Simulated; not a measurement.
# Mo2In2B2, PBE: a self-consistent calculation at fixed positions

Program: an electronic-structure code (development build), plane waves with its own PAW datasets. The cell is a known structure type with other elements put in, then strained and with its atoms displaced. It was generated, and needn't be a real material.

## Input

Lengths are in Å, energies in eV and positions fractional. Keys for the starting density, mixing and convergence are left out.

```yaml
crystal:
  lattice:
    - [3.519814, 0.007331, 0.003885]
    - [1.743947, -7.681127, 0.007463]
    - [-0.003752, 0.002449, -3.4347]
  atoms:
    - { symbol: Mo, position: [0.108627, 0.812839, 0.749228] }
    - { symbol: Mo, position: [0.922605, 0.173011, 0.225685] }
    - { symbol: In, position: [0.321705, 0.400603, 0.732701] }
    - { symbol: In, position: [0.688009, 0.603604, 0.251424] }
    - { symbol: B, position: [0.479454, 0.068879, 0.777834] }
    - { symbol: B, position: [0.547265, 0.921754, 0.246553] }
kpoints:
  mp_grid: { grid: [5, 3, 5], shift: [0.0, 0.5, 0.5] }
magnetization:
  spin_polarized: false
scf:
  occupations: { method: fermi_dirac }
  lower_state_search: "off"
hamiltonian:
  pseudopotentials: { kind: paw }
  xc: pbe
basis:
  ecutwfc: 420
```

## Result

- Free energy: -21417.6685 eV per cell, -3569.6114 eV per atom (its zero depends on the PAW datasets)
- Energy extrapolated to zero smearing: -21417.6350 eV per cell
- Valence electrons: 60
- k-points at the start of the run: 38
- Spin: not polarised

Electrons near each atom are the smooth valence density's integral over a sphere (radii in Å: Mo 1.40, In 1.40, B 1.15). The spheres may overlap, only waves up to 11 Å⁻¹ are summed, and the values aren't ionic charges.

| Atom | Electrons |
|---|---|
| Mo 1 | 12.44 |
| Mo 2 | 12.41 |
| In 3 | 11.63 |
| In 4 | 11.69 |
| B 5 | 2.62 |
| B 6 | 2.63 |

Long-wave Fourier components of the smooth valence density, as its integral over the cell times exp(-iG·r), in electrons:

| h k l | d, Å | Re | Im |
|---|---|---|---|
| 0 1 0 | 7.685 | -3.43 | 0.87 |
| 0 2 0 | 3.842 | -4.65 | -1.11 |
| 0 0 1 | 3.435 | 0.65 | 0.04 |
| 1 0 0 | 3.434 | 4.53 | -0.96 |
| 1 1 0 | 3.428 | 8.19 | -0.47 |
| 0 1 -1 | 3.137 | 5.44 | -0.10 |
| 0 1 1 | 3.134 | -2.29 | -1.45 |
| 1 -1 0 | 2.907 | 8.69 | 0.31 |
| 1 2 0 | 2.896 | 7.54 | -0.56 |
| 0 2 -1 | 2.563 | 19.8 | -1.04 |
| 0 3 0 | 2.562 | -7.50 | -1.78 |
| 0 2 1 | 2.559 | -21.0 | -2.09 |
| 1 0 -1 | 2.431 | -17.0 | 1.88 |
| 1 1 -1 | 2.429 | 19.0 | -2.04 |

This state isn't known to be the ground state.
